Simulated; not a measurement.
# Pd4Lu4Pb2, PBE: a self-consistent calculation at fixed positions

Program: an electronic-structure code (development build), plane waves with its own PAW datasets. The cell matches entry 1532880 of the Crystallography Open Database, at 1.049 times its volume per atom.

## Input

Lengths are in Å, energies in eV and positions fractional. Keys for the starting density, mixing and convergence are left out.

```yaml
crystal:
  lattice:
    - [7.816131, 0.0, 0.0]
    - [0.0, 7.816131, 0.0]
    - [0.0, 0.0, 3.616878]
  atoms:
    - { symbol: Pd, position: [0.3717, 0.8717, 0.0] }
    - { symbol: Pd, position: [0.1283, 0.3717, 0.0] }
    - { symbol: Pd, position: [0.6283, 0.1283, 0.0] }
    - { symbol: Pd, position: [0.8717, 0.6283, 0.0] }
    - { symbol: Lu, position: [0.1684, 0.6684, 0.5] }
    - { symbol: Lu, position: [0.3316, 0.1684, 0.5] }
    - { symbol: Lu, position: [0.8316, 0.3316, 0.5] }
    - { symbol: Lu, position: [0.6684, 0.8316, 0.5] }
    - { symbol: Pb, position: [0.0, 0.0, 0.0] }
    - { symbol: Pb, position: [0.5, 0.5, 0.0] }
kpoints:
  mp_grid: { grid: [3, 3, 5], shift: [0.5, 0.5, 0.5] }
magnetization:
  spin_polarized: false
scf:
  occupations: { method: fermi_dirac }
  lower_state_search: "off"
hamiltonian:
  pseudopotentials: { kind: paw }
  xc: pbe
basis:
  ecutwfc: 420
```

## Result

- Free energy: -110642.1379 eV per cell, -11064.2138 eV per atom (its zero depends on the PAW datasets)
- Energy extrapolated to zero smearing: -110642.0616 eV per cell
- Valence electrons: 200
- k-points at the start of the run: 9
- Spin: not polarised

Electrons near each atom are the smooth valence density's integral over a sphere (radii in Å: Pd 1.40, Lu 1.40, Pb 1.40). The spheres may overlap, only waves up to 11 Å⁻¹ are summed, and the values aren't ionic charges.

| Atom | Electrons |
|---|---|
| Pd 1 | 17.36 |
| Pd 2 | 17.36 |
| Pd 3 | 17.36 |
| Pd 4 | 17.36 |
| Lu 5 | 22.85 |
| Lu 6 | 22.85 |
| Lu 7 | 22.85 |
| Lu 8 | 22.85 |
| Pb 9 | 12.07 |
| Pb 10 | 12.07 |

Long-wave Fourier components of the smooth valence density, as its integral over the cell times exp(-iG·r), in electrons:

| h k l | d, Å | Re | Im |
|---|---|---|---|
| 1 1 0 | 5.527 | -28.5 | 0.00 |
| 1 -1 0 | 5.527 | -28.5 | 0.00 |
| 0 2 0 | 3.908 | -23.9 | 0.00 |
| 2 0 0 | 3.908 | -23.9 | 0.00 |
| 0 0 1 | 3.617 | -4.58 | 0.00 |
| 1 2 0 | 3.495 | -17.9 | 0.00 |
| 1 -2 0 | 3.495 | 17.9 | 0.00 |
| 2 1 0 | 3.495 | 17.9 | 0.00 |
| 2 -1 0 | 3.495 | -17.9 | 0.00 |
| 1 1 1 | 3.026 | 9.20 | 0.00 |
| 1 1 -1 | 3.026 | 9.20 | 0.00 |
| 1 -1 1 | 3.026 | 9.20 | 0.00 |
| 1 -1 -1 | 3.026 | 9.20 | 0.00 |
| 2 2 0 | 2.763 | 31.4 | 0.00 |

This state isn't known to be the ground state.
